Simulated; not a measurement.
# NiSnF6, r2SCAN +U: a self-consistent calculation at fixed positions

Program: an electronic-structure code (development build), plane waves with its own PAW datasets. The cell is strained, with displaced atoms. It was generated, and needn't be a real material.

## Input

Lengths are in Å, energies in eV and positions fractional. Keys for the starting density, mixing and convergence are left out.

```yaml
crystal:
  lattice:
    - [2.44574, 4.155447, 0.063563]
    - [-2.655788, 4.276719, -0.078764]
    - [-2.459036, 1.458179, 4.49833]
  atoms:
    - { symbol: Ni, position: [0.482423, 0.012651, 0.499744] }
    - { symbol: Sn, position: [0.002969, 0.999729, 0.001121] }
    - { symbol: F, position: [0.412158, 0.569788, 0.250397] }
    - { symbol: F, position: [0.010486, 0.159913, 0.26133] }
    - { symbol: F, position: [0.808681, 0.756498, 0.267655] }
    - { symbol: F, position: [0.577132, 0.437091, 0.753339] }
    - { symbol: F, position: [0.993775, 0.816998, 0.743385] }
    - { symbol: F, position: [0.191712, 0.222705, 0.761004] }
kpoints:
  mp_grid: { grid: [4, 5, 4], shift: [0.5, 0.5, 0.5] }
magnetization:
  spin_polarized: true
scf:
  occupations: { method: cold, width: 0.1101 }
hamiltonian:
  pseudopotentials: { kind: paw }
  xc: r2scan
  hubbard:
    projectors: all-electron-ortho-atomic
    sites: [{ species: Ni, l: d, u_eff: 6.37 }]
basis:
  ecutwfc: 500
```

## Result

- Free energy: -16742.3513 eV per cell, -2092.7939 eV per atom (its zero depends on the PAW datasets)
- Energy extrapolated to zero smearing: -16742.3513 eV per cell
- Valence electrons: 74
- k-points at the start of the run: 40
- Spin: collinear
- Total spin moment of the cell: about 2.0 μB

Electrons near each atom are the smooth valence density's integral over a sphere (radii in Å: Ni 1.38, Sn 1.40, F 0.96). The spheres may overlap, only waves up to 11 Å⁻¹ are summed, and the values aren't ionic charges. The spin moments are the program's own, from other spheres that don't overlap.

| Atom | Electrons | Spin moment, μB |
|---|---|---|
| Ni 1 | 16.44 | 1.87 |
| Sn 2 | 13.30 | 0.00 |
| F 3 | 6.76 | 0.01 |
| F 4 | 6.78 | 0.01 |
| F 5 | 6.76 | 0.01 |
| F 6 | 6.74 | 0.01 |
| F 7 | 6.74 | 0.01 |
| F 8 | 6.83 | 0.01 |

Eigenvalues of the Hubbard occupation matrices (spin up; spin down):

- Ni 1 3d: 1.00 1.00 1.00 1.00 1.00; 0.04 0.04 1.00 1.00 1.00

Long-wave Fourier components of the smooth valence density, as the integral over the cell of the density times exp(-iG·r), in electrons:

| h k l | d, Å | Re | Im |
|---|---|---|---|
| 0 0 1 | 4.567 | -5.78 | -0.07 |
| 0 1 1 | 4.176 | 1.09 | -0.02 |
| 1 0 0 | 4.128 | 1.18 | -2.33 |
| 1 1 0 | 4.028 | 1.61 | -0.85 |
| 0 1 0 | 3.821 | 19.7 | -0.36 |
| 1 1 1 | 3.586 | 19.2 | -0.37 |
| 1 0 -1 | 3.549 | 17.7 | 0.71 |
| 1 0 1 | 2.733 | 23.3 | 0.27 |
| 1 1 -1 | 2.659 | 23.4 | 0.24 |
| 0 1 2 | 2.653 | 23.8 | -1.45 |
| 1 -1 -1 | 2.546 | 4.72 | 2.34 |
| 1 2 1 | 2.511 | 6.43 | -1.99 |
| 2 1 0 | 2.410 | 7.19 | 0.80 |
| 0 1 -1 | 2.387 | -10.5 | 0.30 |

This state isn't known to be the ground state.
